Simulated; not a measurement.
# RbPbF3, PBE0: a self-consistent calculation at fixed positions

Program: an electronic-structure code (development build), plane waves with its own PAW datasets. The cell is a known structure type with other elements put in, at an estimated volume. It was generated, and needn't be a real material.

## Input

Lengths are in Å, energies in eV and positions fractional. Keys for the starting density, mixing and convergence are left out.

```yaml
crystal:
  lattice:
    - [4.495045, 0.0, 0.0]
    - [0.0, 4.495045, 0.0]
    - [0.0, 0.0, 4.495045]
  atoms:
    - { symbol: Rb, position: [0.0, 0.0, 0.0] }
    - { symbol: Pb, position: [0.5, 0.5, 0.5] }
    - { symbol: F, position: [0.0, 0.5, 0.5] }
    - { symbol: F, position: [0.5, 0.0, 0.5] }
    - { symbol: F, position: [0.5, 0.5, 0.0] }
kpoints:
  mp_grid: { grid: [2, 2, 2], shift: [0, 0, 0] }
magnetization:
  spin_polarized: false
scf:
  occupations: { method: fermi_dirac }
hamiltonian:
  pseudopotentials: { kind: paw }
  xc: pbe0
basis:
  ecutwfc: 420
```

## Result

The hybrid ran on the mesh above. Its free energy and density were then corrected to a 4×4×4 mesh, by adding the change that a PBE run showed between the two meshes.

- Free energy: -17604.5153 eV per cell, -3520.9031 eV per atom (its zero depends on the PAW datasets)
- Valence electrons: 44
- k-points at the start of the run: 4
- Spin: not polarised

Electrons near each atom are the smooth valence density's integral over a sphere (radii in Å: Rb 1.40, Pb 1.40, F 0.96). The spheres may overlap, only waves up to 11 Å⁻¹ are summed, and the values aren't ionic charges.

| Atom | Electrons |
|---|---|
| Rb 1 | 7.45 |
| Pb 2 | 12.10 |
| F 3 | 6.77 |
| F 4 | 6.77 |
| F 5 | 6.77 |

Long-wave Fourier components of the smooth valence density, as its integral over the cell times exp(-iG·r), in electrons:

| h k l | d, Å | Re | Im |
|---|---|---|---|
| 0 0 1 | 4.495 | -10.5 | 0.00 |
| 0 1 0 | 4.495 | -10.5 | 0.00 |
| 1 0 0 | 4.495 | -10.5 | 0.00 |
| 0 1 1 | 3.179 | 6.68 | 0.00 |
| 0 1 -1 | 3.179 | 6.68 | 0.00 |
| 1 0 1 | 3.179 | 6.68 | 0.00 |
| 1 0 -1 | 3.179 | 6.68 | 0.00 |
| 1 1 0 | 3.179 | 6.68 | 0.00 |
| 1 -1 0 | 3.179 | 6.68 | 0.00 |
| 1 1 1 | 2.595 | 12.2 | 0.00 |
| 1 1 -1 | 2.595 | 12.2 | 0.00 |
| 1 -1 1 | 2.595 | 12.2 | 0.00 |
| 1 -1 -1 | 2.595 | 12.2 | 0.00 |
| 0 0 2 | 2.248 | 21.4 | 0.00 |

This state isn't known to be the ground state.
